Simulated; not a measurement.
# YbS, PBEsol with spin-orbit coupling: a self-consistent calculation at fixed positions

Program: an electronic-structure code (development build), plane waves with its own PAW datasets. The cell is strained, with displaced atoms. It was generated, and needn't be a real material.

## Input

Lengths are in Å, energies in eV and positions fractional. Keys for the starting density, mixing and convergence are left out.

```yaml
crystal:
  lattice:
    - [0.057139, 2.872816, 2.870315]
    - [2.869085, -0.035669, 2.963123]
    - [2.796866, 2.893405, 0.03655]
  atoms:
    - { symbol: Yb, position: [0.556046, 0.501896, 0.458619], spin: 1, spin_axis: [0.69498, 0.71897, 0.00908] }
    - { symbol: S, position: [0.023056, 0.977815, 0.985279] }
kpoints:
  mp_grid: { grid: [6, 5, 6], shift: [0.5, 0.0, 0.5] }
magnetization:
  noncollinear: true
  spin_orbit: true
scf:
  occupations: { method: fermi_dirac }
hamiltonian:
  pseudopotentials: { kind: paw_fr }
  xc: pbesol
basis:
  ecutwfc: 420
```

## Result

- Free energy: -14581.2353 eV per cell, -7290.6176 eV per atom (its zero depends on the PAW datasets)
- Energy extrapolated to zero smearing: -14581.1967 eV per cell
- Valence electrons: 30
- k-points at the start of the run: 180
- Spin: spinor wavefunctions, with every site's spin moment under 0.01 μB

Electrons near each atom are the smooth valence density's integral over a sphere (radii in Å: Yb 1.40, S 1.32). The spheres may overlap, only waves up to 11 Å⁻¹ are summed, and the values aren't ionic charges.

| Atom | Electrons |
|---|---|
| Yb 1 | 22.02 |
| S 2 | 5.37 |

Long-wave Fourier components of the smooth valence density, as its integral over the cell times exp(-iG·r), in electrons:

| h k l | d, Å | Re | Im |
|---|---|---|---|
| 0 1 0 | 3.388 | -14.4 | 0.67 |
| 1 1 1 | 3.333 | -14.2 | 2.10 |
| 0 0 1 | 3.274 | -13.6 | -4.17 |
| 1 0 0 | 3.244 | -13.1 | 5.51 |
| 1 0 1 | 2.901 | 18.6 | -1.62 |
| 1 1 0 | 2.896 | 17.5 | -5.75 |
| 0 1 1 | 2.802 | 17.5 | 4.41 |
| 0 1 -1 | 2.069 | 12.8 | -3.27 |
| 1 2 1 | 2.061 | 13.1 | -1.22 |
| 2 1 1 | 2.030 | 11.7 | -5.38 |
| 1 -1 0 | 2.020 | 12.1 | -4.25 |
| 1 1 2 | 2.011 | 12.6 | 2.00 |
| 1 0 -1 | 1.970 | 10.3 | -6.90 |
| 1 2 0 | 1.774 | -9.32 | 3.84 |

This state isn't known to be the ground state.
